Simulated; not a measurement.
# NH3, r2SCAN: a self-consistent calculation at fixed positions

Program: an electronic-structure code (development build), plane waves with its own PAW datasets. The system is an isolated atom, molecule or cluster in a periodic box.

## Input

Lengths are in Å, energies in eV and positions fractional. Keys for the starting density, mixing and convergence are left out.

```yaml
crystal:
  lattice:
    - [10.242797, 0.0, 0.0]
    - [0.0, 9.666039, 0.0]
    - [0.0, 0.0, 10.765591]
  atoms:
    - { symbol: "N", position: [0.521779049, 0.539895203, 0.513070564], spin: 1.0 }
    - { symbol: H, position: [0.48249345, 0.526986991, 0.428655208] }
    - { symbol: H, position: [0.444734349, 0.558681638, 0.571344792] }
    - { symbol: H, position: [0.555265651, 0.441318362, 0.545558851] }
kpoints:
  mp_grid: { grid: [1, 1, 1], shift: [0.0, 0.0, 0.0] }
magnetization:
  spin_polarized: true
scf:
  occupations: { method: gaussian, width: 0.1666 }
hamiltonian:
  pseudopotentials: { kind: paw }
  xc: r2scan
basis:
  ecutwfc: 500
total_charge: 1
```

## Result

- Free energy: -424.8124 eV per cell, -106.2031 eV per atom (its zero depends on the PAW datasets)
- Energy extrapolated to zero smearing: -424.8124 eV per cell
- Valence electrons: 7
- k-points at the start of the run: 1
- Spin: collinear
- Total spin moment of the cell: about 1.0 μB

Electrons near each atom are the smooth valence density's integral over a sphere (radii in Å: N 1.02, H 0.66). The spheres may overlap, only waves up to 11 Å⁻¹ are summed, and the values aren't ionic charges. The spin moments are the program's own, from other spheres that don't overlap.

| Atom | Electrons | Spin moment, μB |
|---|---|---|
| N 1 | 5.12 | 0.26 |
| H 2 | 0.95 | 0.00 |
| H 3 | 0.91 | 0.00 |
| H 4 | 0.82 | 0.00 |

Long-wave Fourier components of the smooth valence density, as its integral over the cell times exp(-iG·r), in electrons:

| h k l | d, Å | Re | Im |
|---|---|---|---|
| 0 0 1 | 10.766 | -6.63 | 0.58 |
| 1 0 0 | 10.243 | -6.66 | 0.57 |
| 0 1 0 | 9.666 | -6.52 | 1.28 |
| 1 0 1 | 7.421 | 6.27 | -1.09 |
| 1 0 -1 | 7.421 | 6.35 | -0.02 |
| 0 1 1 | 7.192 | 6.09 | -1.74 |
| 0 1 -1 | 7.192 | 6.26 | -0.69 |
| 1 1 0 | 7.030 | 6.23 | -1.76 |
| 1 -1 0 | 7.030 | 6.18 | 0.70 |
| 1 1 1 | 5.886 | -5.77 | 2.21 |
| 1 1 -1 | 5.886 | -6.02 | 1.18 |
| 1 -1 1 | 5.886 | -5.90 | -0.19 |
| 1 -1 -1 | 5.886 | -5.83 | -1.10 |
| 0 0 2 | 5.383 | 5.64 | -1.04 |

This state isn't known to be the ground state.
